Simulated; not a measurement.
# Co2V2F4O4, a composed functional +U: a self-consistent calculation at fixed positions

Program: an electronic-structure code (development build), plane waves with its own PAW datasets. The cell is a known structure type with other elements put in, at an estimated volume. It was generated, and needn't be a real material.

## Input

Lengths are in Å, energies in eV and positions fractional. Keys for the starting density, mixing and convergence are left out.

```yaml
crystal:
  lattice:
    - [0.0, 4.56564527, 0.0]
    - [5.48231782, -2.28282263, 0.0]
    - [1.21582059, 0.0, -4.91402587]
  atoms:
    - { symbol: Co, position: [0.18497, 0.0, 0.75] }
    - { symbol: Co, position: [0.81503, 0.0, 0.25] }
    - { symbol: V, position: [0.5, 0.5, 0.0] }
    - { symbol: V, position: [0.0, 0.5, 0.5] }
    - { symbol: F, position: [0.7438, 0.3928, 0.8171] }
    - { symbol: F, position: [0.351, 0.6072, 0.6829] }
    - { symbol: F, position: [0.2562, 0.6072, 0.1829] }
    - { symbol: F, position: [0.649, 0.3928, 0.3171] }
    - { symbol: O, position: [0.1858, 0.1958, 0.0325] }
    - { symbol: O, position: [0.99, 0.8042, 0.4675] }
    - { symbol: O, position: [0.8142, 0.8042, 0.9675] }
    - { symbol: O, position: [0.01, 0.1958, 0.5325] }
kpoints:
  mp_grid: { grid: [4, 4, 4], shift: [0.0, 0.0, 0.0] }
magnetization:
  spin_polarized: false
scf:
  occupations: { method: fermi_dirac }
  lower_state_search: "off"
hamiltonian:
  pseudopotentials: { kind: paw }
  xc:
    exchange: { pbe: { weight: 1.0, kappa: 0.788, mu: 0.1833 } }
    correlation: pbesol
  hubbard:
    projectors: all-electron-ortho-atomic
    sites: [{ species: V, l: d, u_eff: 4.96 }]
basis:
  ecutwfc: 420
```

## Result

- Free energy: -21520.6888 eV per cell, -1793.3907 eV per atom (its zero depends on the PAW datasets)
- Energy extrapolated to zero smearing: -21520.6238 eV per cell
- Valence electrons: 112
- k-points at the start of the run: 24
- Spin: not polarised

Electrons near each atom are the smooth valence density's integral over a sphere (radii in Å: Co 1.39, V 1.40, F 0.96, O 0.95). The spheres may overlap, only waves up to 11 Å⁻¹ are summed, and the values aren't ionic charges.

| Atom | Electrons |
|---|---|
| Co 1 | 17.10 |
| Co 2 | 17.10 |
| V 3 | 14.55 |
| V 4 | 14.55 |
| F 5 | 6.86 |
| F 6 | 6.86 |
| F 7 | 6.86 |
| F 8 | 6.86 |
| O 9 | 5.73 |
| O 10 | 5.73 |
| O 11 | 5.73 |
| O 12 | 5.73 |

Eigenvalues of the Hubbard occupation matrices (for one spin):

- V 3 3d: 0.10 0.21 0.26 0.30 0.76
- V 4 3d: 0.10 0.21 0.26 0.30 0.76

Long-wave Fourier components of the smooth valence density, as its integral over the cell times exp(-iG·r), in electrons:

| h k l | d, Å | Re | Im |
|---|---|---|---|
| 0 1 0 | 5.322 | -4.23 | 0.00 |
| 1 -1 0 | 4.196 | 18.2 | 0.00 |
| 1 0 0 | 4.196 | 18.2 | 0.00 |
| 1 -1 -1 | 3.352 | 0.42 | 0.00 |
| 1 0 1 | 3.352 | -0.42 | 0.00 |
| 1 0 -1 | 3.051 | -39.1 | 0.00 |
| 1 -1 1 | 3.051 | 39.1 | 0.00 |
| 1 1 0 | 2.801 | 22.4 | 0.00 |
| 1 -2 0 | 2.801 | 22.4 | 0.00 |
| 0 2 0 | 2.661 | 30.0 | 0.00 |
| 1 -2 -1 | 2.660 | -32.0 | 0.00 |
| 1 1 1 | 2.660 | 32.0 | 0.00 |
| 0 1 2 | 2.468 | -18.4 | 0.00 |
| 0 0 2 | 2.457 | -7.21 | 0.00 |

This state isn't known to be the ground state.
